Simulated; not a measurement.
# SeRb2Cl6, PBEsol: a self-consistent calculation at fixed positions

Program: an electronic-structure code (development build), plane waves with its own PAW datasets. The cell is disordered. It was generated, and needn't be a real material.

## Input

Lengths are in Å, energies in eV and positions fractional. Keys for the starting density, mixing and convergence are left out.

```yaml
crystal:
  lattice:
    - [7.118948, -0.112739, -0.634136]
    - [0.614898, 5.439717, 0.642371]
    - [0.267407, 0.784011, 7.424485]
  atoms:
    - { symbol: Se, position: [0.905545, 0.18977, 0.821325] }
    - { symbol: Rb, position: [0.102261, 0.34166, 0.380504] }
    - { symbol: Rb, position: [0.584138, 0.713061, 0.862672] }
    - { symbol: Cl, position: [0.4673, 0.157369, 0.133946] }
    - { symbol: Cl, position: [0.567994, 0.740885, 0.391477] }
    - { symbol: Cl, position: [0.175533, 0.905274, 0.086157] }
    - { symbol: Cl, position: [0.583654, 0.246712, 0.511214] }
    - { symbol: Cl, position: [0.82544, 0.963682, 0.185395] }
    - { symbol: Cl, position: [0.11027, 0.604512, 0.860115] }
kpoints:
  mp_grid: { grid: [3, 4, 3], shift: [0.0, 0.5, 0.5] }
magnetization:
  spin_polarized: false
scf:
  occupations: { method: fermi_dirac }
  lower_state_search: "off"
hamiltonian:
  pseudopotentials: { kind: paw }
  xc: pbesol
basis:
  ecutwfc: 420
```

## Result

- Free energy: -18226.5755 eV per cell, -2025.1751 eV per atom (its zero depends on the PAW datasets)
- Energy extrapolated to zero smearing: -18226.4282 eV per cell
- Valence electrons: 76
- k-points at the start of the run: 18
- Spin: not polarised

Electrons near each atom are the smooth valence density's integral over a sphere (radii in Å: Se 1.40, Rb 1.40, Cl 1.28). The spheres may overlap, only waves up to 11 Å⁻¹ are summed, and the values aren't ionic charges.

| Atom | Electrons |
|---|---|
| Se 1 | 14.53 |
| Rb 2 | 7.42 |
| Rb 3 | 7.44 |
| Cl 4 | 6.05 |
| Cl 5 | 6.02 |
| Cl 6 | 6.03 |
| Cl 7 | 6.02 |
| Cl 8 | 6.04 |
| Cl 9 | 6.03 |

Long-wave Fourier components of the smooth valence density, as the integral over the cell of the density times exp(-iG·r), in electrons:

| h k l | d, Å | Re | Im |
|---|---|---|---|
| 0 0 1 | 7.261 | 10.7 | 1.68 |
| 1 0 0 | 7.102 | 4.95 | 7.99 |
| 0 1 0 | 5.346 | 8.42 | -8.86 |
| 1 0 -1 | 5.280 | 15.5 | -10.6 |
| 1 0 1 | 4.896 | 1.32 | 7.38 |
| 0 1 1 | 4.871 | 12.4 | -0.83 |
| 1 1 0 | 4.492 | 4.99 | -4.32 |
| 1 1 1 | 4.095 | 15.4 | 10.8 |
| 1 -1 0 | 4.080 | -2.74 | 16.8 |
| 1 -1 -1 | 3.943 | 8.11 | 5.39 |
| 0 1 -1 | 3.899 | 4.04 | 10.1 |
| 0 0 2 | 3.631 | -5.02 | 16.2 |
| 1 1 -1 | 3.594 | -0.64 | -11.6 |
| 2 0 0 | 3.551 | 12.9 | -7.42 |

This state isn't known to be the ground state.
